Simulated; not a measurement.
# LaB3Rh, PBE with spin-orbit coupling: a self-consistent calculation at fixed positions

Program: an electronic-structure code (development build), plane waves with its own PAW datasets. The cell is a known structure type with other elements put in, then strained and with its atoms displaced. It was generated, and needn't be a real material.

## Input

Lengths are in Å, energies in eV and positions fractional. Keys for the starting density, mixing and convergence are left out.

```yaml
crystal:
  lattice:
    - [-0.002232, 3.815675, -0.027048]
    - [3.795089, -0.002232, -0.029033]
    - [1.929784, 1.937796, -4.35689]
  atoms:
    - { symbol: La, position: [0.996549, 0.009332, 0.995801] }
    - { symbol: B, position: [0.7501, 0.250598, 0.486855] }
    - { symbol: B, position: [0.263359, 0.763798, 0.475152] }
    - { symbol: Rh, position: [0.652708, 0.64774, 0.694754] }
    - { symbol: B, position: [0.406409, 0.414106, 0.172711] }
kpoints:
  mp_grid: { grid: [5, 5, 4], shift: [0.5, 0.0, 0.5] }
magnetization:
  noncollinear: true
  spin_orbit: true
scf:
  occupations: { method: fermi_dirac, width: 0.0589 }
hamiltonian:
  pseudopotentials: { kind: paw_fr }
  xc: pbe
basis:
  ecutwfc: 420
```

## Result

- Free energy: -13126.9215 eV per cell, -2625.3843 eV per atom (its zero depends on the PAW datasets)
- Energy extrapolated to zero smearing: -13126.9036 eV per cell
- Valence electrons: 37
- k-points at the start of the run: 50
- Spin: spinor wavefunctions, with every site's spin moment under 0.01 μB

Electrons near each atom are the smooth valence density's integral over a sphere (radii in Å: La 1.40, B 1.15, Rh 1.40). The spheres may overlap, only waves up to 11 Å⁻¹ are summed, and the values aren't ionic charges.

| Atom | Electrons |
|---|---|
| La 1 | 8.48 |
| B 2 | 2.75 |
| B 3 | 2.72 |
| Rh 4 | 16.99 |
| B 5 | 2.68 |

Long-wave Fourier components of the smooth valence density, as its integral over the cell times exp(-iG·r), in electrons:

| h k l | d, Å | Re | Im |
|---|---|---|---|
| 0 0 1 | 4.328 | -1.02 | 10.5 |
| 1 0 1 | 3.510 | -3.21 | -8.81 |
| 0 1 1 | 3.495 | -2.89 | -9.36 |
| 1 0 0 | 3.473 | -3.28 | 9.00 |
| 0 1 0 | 3.456 | -3.36 | 8.42 |
| 1 -1 0 | 2.692 | 11.8 | 0.01 |
| 1 1 1 | 2.689 | 11.8 | 0.23 |
| 1 0 2 | 2.317 | 10.2 | -1.14 |
| 0 1 2 | 2.314 | 10.2 | -1.11 |
| 1 1 2 | 2.306 | 1.15 | 7.15 |
| 1 -1 -1 | 2.287 | 1.01 | -6.84 |
| 1 0 -1 | 2.286 | 10.1 | 1.28 |
| 1 -1 1 | 2.285 | 1.53 | 7.38 |
| 0 1 -1 | 2.280 | 9.72 | 1.40 |

This state isn't known to be the ground state.
